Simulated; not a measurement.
# Cu2Ga2Se4, r2SCAN with spin-orbit coupling: a self-consistent calculation at fixed positions

Program: an electronic-structure code (development build), plane waves with its own PAW datasets. The cell is strained, with displaced atoms. It was generated, and needn't be a real material.

## Input

Lengths are in Å, energies in eV and positions fractional. Keys for the starting density, mixing and convergence are left out.

```yaml
crystal:
  lattice:
    - [0.065094, 5.515253, -0.235312]
    - [5.658853, 0.065094, 0.077669]
    - [2.785771, 3.021042, -5.625996]
  atoms:
    - { symbol: Cu, position: [0.994565, 0.993248, 0.999999], spin: 1, spin_axis: [0.01179, 0.99902, -0.04262] }
    - { symbol: Cu, position: [0.752117, 0.232597, 0.500459], spin: 1, spin_axis: [0.01179, 0.99902, -0.04262] }
    - { symbol: Ga, position: [0.491438, 0.491635, 0.000132] }
    - { symbol: Ga, position: [0.25007, 0.744872, 0.511688] }
    - { symbol: Se, position: [0.38087, 0.376437, 0.744034] }
    - { symbol: Se, position: [0.626423, 0.132428, 0.255447] }
    - { symbol: Se, position: [0.884592, 0.868401, 0.747126] }
    - { symbol: Se, position: [0.122738, 0.610572, 0.257205] }
kpoints:
  mp_grid: { grid: [4, 4, 3], shift: [0.5, 0.5, 0.5] }
magnetization:
  noncollinear: true
  spin_orbit: true
scf:
  occupations: { method: methfessel_paxton, width: 0.0583 }
hamiltonian:
  pseudopotentials: { kind: paw_fr }
  xc: r2scan
total_charge: -2
basis:
  ecutwfc: 500
```

## Result

- Free energy: -42717.1192 eV per cell, -5339.6399 eV per atom (its zero depends on the PAW datasets)
- Energy extrapolated to zero smearing: -42717.1192 eV per cell
- Valence electrons: 130
- k-points at the start of the run: 48
- Spin: spinor wavefunctions
- Total spin moment of the cell: about (0.0, 0.4, 0.0) μB

Electrons near each atom are the smooth valence density's integral over a sphere (radii in Å: Cu 1.40, Ga 1.40, Se 1.40). The spheres may overlap, only waves up to 11 Å⁻¹ are summed, and the values aren't ionic charges. The spin moments are the program's own, under a smooth weight round each atom that overlaps its neighbours', so an atom can show some of a neighbour's spin and they needn't add up to the total.

| Atom | Electrons | Spin moment (x, y, z), μB |
|---|---|---|
| Cu 1 | 18.68 | 0.00, 0.01, 0.00 |
| Cu 2 | 18.82 | 0.00, 0.01, 0.00 |
| Ga 3 | 12.39 | 0.00, 0.05, 0.00 |
| Ga 4 | 12.44 | 0.00, 0.04, 0.00 |
| Se 5 | 15.34 | 0.00, 0.03, 0.00 |
| Se 6 | 15.36 | 0.00, 0.03, 0.00 |
| Se 7 | 15.42 | 0.00, 0.03, 0.00 |
| Se 8 | 15.36 | 0.00, 0.03, 0.00 |

Long-wave Fourier components of the smooth valence density, as its integral over the cell times exp(-iG·r), in electrons:

| h k l | d, Å | Re | Im |
|---|---|---|---|
| 0 0 1 | 5.531 | -1.87 | 0.86 |
| 1 0 1 | 5.099 | 7.11 | -5.74 |
| 0 1 0 | 5.096 | 5.66 | -6.69 |
| 0 1 1 | 4.978 | 2.27 | 6.95 |
| 1 0 0 | 4.766 | 6.61 | 5.95 |
| 1 1 1 | 3.993 | -0.08 | 1.01 |
| 1 -1 0 | 3.894 | 0.09 | 1.06 |
| 1 -1 1 | 3.311 | 51.6 | 43.2 |
| 1 1 2 | 3.302 | 48.5 | -43.7 |
| 1 0 2 | 3.190 | 4.02 | 6.21 |
| 1 1 0 | 3.176 | 48.7 | 49.1 |
| 0 1 -1 | 3.131 | 6.71 | 5.14 |
| 1 -1 -1 | 3.071 | 46.2 | -45.9 |
| 0 1 2 | 3.049 | 9.19 | -4.70 |

This state isn't known to be the ground state.
